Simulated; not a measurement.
# Cu2Ti2S4, PBEsol: a self-consistent calculation at fixed positions

Program: an electronic-structure code (development build), plane waves with its own PAW datasets. The cell is a known structure type with other elements put in, at an estimated volume. It was generated, and needn't be a real material.

## Input

Lengths are in Å, energies in eV and positions fractional. Keys for the starting density, mixing and convergence are left out.

```yaml
crystal:
  lattice:
    - [0.0, 5.36340867, 0.0]
    - [5.36340867, 0.0, 0.0]
    - [2.68170433, 2.68170433, -5.2831602]
  atoms:
    - { symbol: Cu, position: [0.0, 0.0, 0.0], spin: 1, spin_axis: [0.31982, 0.70762, -0.63007] }
    - { symbol: Cu, position: [0.75, 0.25, 0.5], spin: 1, spin_axis: [-0.45054, 0.09577, 0.8876] }
    - { symbol: Ti, position: [0.5, 0.5, 0.0], spin: 1, spin_axis: [0.31982, 0.70762, -0.63007] }
    - { symbol: Ti, position: [0.25, 0.75, 0.5], spin: 1, spin_axis: [-0.45054, 0.09577, 0.8876] }
    - { symbol: S, position: [0.375, 0.3854, 0.75] }
    - { symbol: S, position: [0.6146, 0.125, 0.25] }
    - { symbol: S, position: [0.875, 0.8646, 0.75] }
    - { symbol: S, position: [0.1354, 0.625, 0.25] }
kpoints:
  mp_grid: { grid: [4, 4, 4], shift: [0.0, 0.0, 0.5] }
magnetization:
  noncollinear: true
  spin_orbit: false
scf:
  occupations: { method: methfessel_paxton, width: 0.1534 }
hamiltonian:
  pseudopotentials: { kind: paw }
  xc: pbesol
basis:
  ecutwfc: 420
```

## Result

- Free energy: -21671.1303 eV per cell, -2708.8913 eV per atom (its zero depends on the PAW datasets)
- Energy extrapolated to zero smearing: -21671.1311 eV per cell
- Valence electrons: 86
- k-points at the start of the run: 11
- Spin: spinor wavefunctions
- Total spin moment of the cell: about (-0.3, 1.7, 0.5) μB

Electrons near each atom are the smooth valence density's integral over a sphere (radii in Å: Cu 1.40, Ti 1.40, S 1.32). The spheres may overlap, only waves up to 11 Å⁻¹ are summed, and the values aren't ionic charges. The spin moments are the program's own, under a smooth weight round each atom that overlaps its neighbours', so an atom can show some of a neighbour's spin and they needn't add up to the total.

| Atom | Electrons | Spin moment (x, y, z), μB |
|---|---|---|
| Cu 1 | 18.63 | 0.00, 0.00, 0.00 |
| Cu 2 | 18.63 | 0.00, 0.00, 0.00 |
| Ti 3 | 11.29 | -0.10, 0.60, 0.19 |
| Ti 4 | 11.29 | -0.10, 0.60, 0.19 |
| S 5 | 5.55 | 0.00, 0.02, 0.01 |
| S 6 | 5.55 | 0.00, 0.02, 0.01 |
| S 7 | 5.55 | 0.00, 0.02, 0.01 |
| S 8 | 5.55 | 0.00, 0.02, 0.01 |

Long-wave Fourier components of the smooth valence density, as its integral over the cell times exp(-iG·r), in electrons:

| h k l | d, Å | Re | Im |
|---|---|---|---|
| 0 1 1 | 4.783 | 6.95 | 6.95 |
| 1 0 1 | 4.783 | 6.95 | -6.95 |
| 0 1 0 | 4.783 | 6.95 | -6.95 |
| 1 0 0 | 4.783 | 6.95 | 6.95 |
| 1 1 0 | 3.081 | 44.2 | 11.0 |
| 1 1 2 | 3.081 | 44.2 | -11.0 |
| 1 -1 1 | 3.081 | 44.2 | 11.0 |
| 1 -1 -1 | 3.081 | 44.2 | -11.0 |
| 0 1 2 | 2.944 | 7.49 | -7.49 |
| 0 1 -1 | 2.944 | 7.49 | 7.49 |
| 1 0 2 | 2.944 | 7.49 | 7.49 |
| 1 0 -1 | 2.944 | 7.49 | -7.49 |
| 0 2 1 | 2.682 | 32.5 | 0.00 |
| 2 0 1 | 2.682 | 32.5 | 0.00 |

This state isn't known to be the ground state.
